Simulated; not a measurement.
# Zr8O16, PBE +U: a self-consistent calculation at fixed positions

Program: an electronic-structure code (development build), plane waves with its own PAW datasets. The cell is a crystal's, with a point defect. It was generated, and needn't be a real material.

## Input

Lengths are in Å, energies in eV and positions fractional. Keys for the starting density, mixing and convergence are left out.

```yaml
crystal:
  lattice:
    - [0.0, 5.05095801, 5.05095801]
    - [5.05095801, 0.0, 5.05095801]
    - [5.05095801, 5.05095801, 0.0]
  atoms:
    - { symbol: Zr, position: [0.003949024, 0.003949024, 0.003949024] }
    - { symbol: Zr, position: [0.003949024, 0.003949024, 0.488152928] }
    - { symbol: Zr, position: [0.003949024, 0.488152928, 0.003949024] }
    - { symbol: Zr, position: [0.0, 0.5, 0.5] }
    - { symbol: Zr, position: [0.488152928, 0.003949024, 0.003949024] }
    - { symbol: Zr, position: [0.5, 0.0, 0.5] }
    - { symbol: Zr, position: [0.5, 0.5, 0.0] }
    - { symbol: Zr, position: [0.5, 0.5, 0.5] }
    - { symbol: O, position: [0.125, 0.125, 0.125] }
    - { symbol: O, position: [0.125, 0.125, 0.625] }
    - { symbol: O, position: [0.125, 0.625, 0.125] }
    - { symbol: O, position: [0.125, 0.625, 0.625] }
    - { symbol: O, position: [0.625, 0.125, 0.125] }
    - { symbol: O, position: [0.625, 0.125, 0.625] }
    - { symbol: O, position: [0.625, 0.625, 0.125] }
    - { symbol: O, position: [0.625, 0.625, 0.625] }
    - { symbol: O, position: [0.375, 0.375, 0.375] }
    - { symbol: O, position: [0.375, 0.375, 0.875] }
    - { symbol: O, position: [0.375, 0.875, 0.375] }
    - { symbol: O, position: [0.375, 0.875, 0.875] }
    - { symbol: O, position: [0.875, 0.375, 0.375] }
    - { symbol: O, position: [0.875, 0.375, 0.875] }
    - { symbol: O, position: [0.875, 0.875, 0.375] }
    - { symbol: O, position: [0.875, 0.875, 0.875], spin: 1.0 }
kpoints:
  mp_grid: { grid: [3, 3, 3], shift: [0.0, 0.0, 0.0] }
magnetization:
  spin_polarized: true
scf:
  occupations: { method: fermi_dirac, width: 0.0501 }
hamiltonian:
  pseudopotentials: { kind: paw }
  xc: pbe
  hubbard:
    projectors: all-electron-ortho-atomic
    sites: [{ species: O, l: p, u_eff: 7.27 }]
basis:
  ecutwfc: 420
total_charge: 1
```

## Result

- Free energy: -42555.1887 eV per cell, -1773.1329 eV per atom (its zero depends on the PAW datasets)
- Energy extrapolated to zero smearing: -42555.1887 eV per cell
- Valence electrons: 191
- k-points at the start of the run: 14 (the crystal's symmetry wasn't imposed)
- Spin: collinear
- Total spin moment of the cell: about 1.0 μB

Electrons near each atom are the smooth valence density's integral over a sphere (radii in Å: Zr 1.40, O 0.95). The spheres may overlap, only waves up to 11 Å⁻¹ are summed, and the values aren't ionic charges. The spin moments are the program's own, from other spheres that don't overlap.

| Atom | Electrons | Spin moment, μB |
|---|---|---|
| Zr 1 | 10.06 | 0.00 |
| Zr 2 | 10.06 | 0.00 |
| Zr 3 | 10.06 | 0.00 |
| Zr 4 | 10.04 | 0.00 |
| Zr 5 | 10.06 | 0.00 |
| Zr 6 | 10.04 | 0.00 |
| Zr 7 | 10.04 | 0.00 |
| Zr 8 | 10.04 | 0.00 |
| O 9 | 5.96 | 0.02 |
| O 10 | 5.90 | 0.00 |
| O 11 | 5.88 | 0.09 |
| O 12 | 5.90 | 0.00 |
| O 13 | 5.90 | 0.00 |
| O 14 | 5.88 | 0.09 |
| O 15 | 5.90 | 0.00 |
| O 16 | 5.91 | 0.00 |
| O 17 | 5.91 | 0.02 |
| O 18 | 5.92 | 0.00 |
| O 19 | 5.92 | 0.00 |
| O 20 | 5.92 | 0.00 |
| O 21 | 5.92 | 0.00 |
| O 22 | 5.92 | 0.00 |
| O 23 | 5.92 | 0.00 |
| O 24 | 5.63 | 0.76 |

Long-wave Fourier components of the smooth valence density, as its integral over the cell times exp(-iG·r), in electrons:

| h k l | d, Å | Re | Im |
|---|---|---|---|
| 0 0 1 | 5.832 | -0.17 | -1.48 |
| 0 1 0 | 5.832 | -0.17 | -1.48 |
| 1 0 0 | 5.832 | -0.17 | -1.48 |
| 1 1 1 | 5.832 | 0.17 | -1.48 |
| 0 1 1 | 5.051 | 0.00 | -1.95 |
| 1 0 1 | 5.051 | 0.00 | -1.80 |
| 1 1 0 | 5.051 | 0.00 | -1.95 |
| 0 1 -1 | 3.572 | -0.15 | 0.00 |
| 1 0 -1 | 3.572 | -0.32 | 0.00 |
| 1 1 2 | 3.572 | 0.15 | 0.00 |
| 1 2 1 | 3.572 | 0.32 | 0.00 |
| 1 -1 0 | 3.572 | -0.15 | 0.00 |
| 2 1 1 | 3.572 | 0.15 | 0.00 |
| 0 1 2 | 3.046 | 0.14 | -0.46 |

This state isn't known to be the ground state.
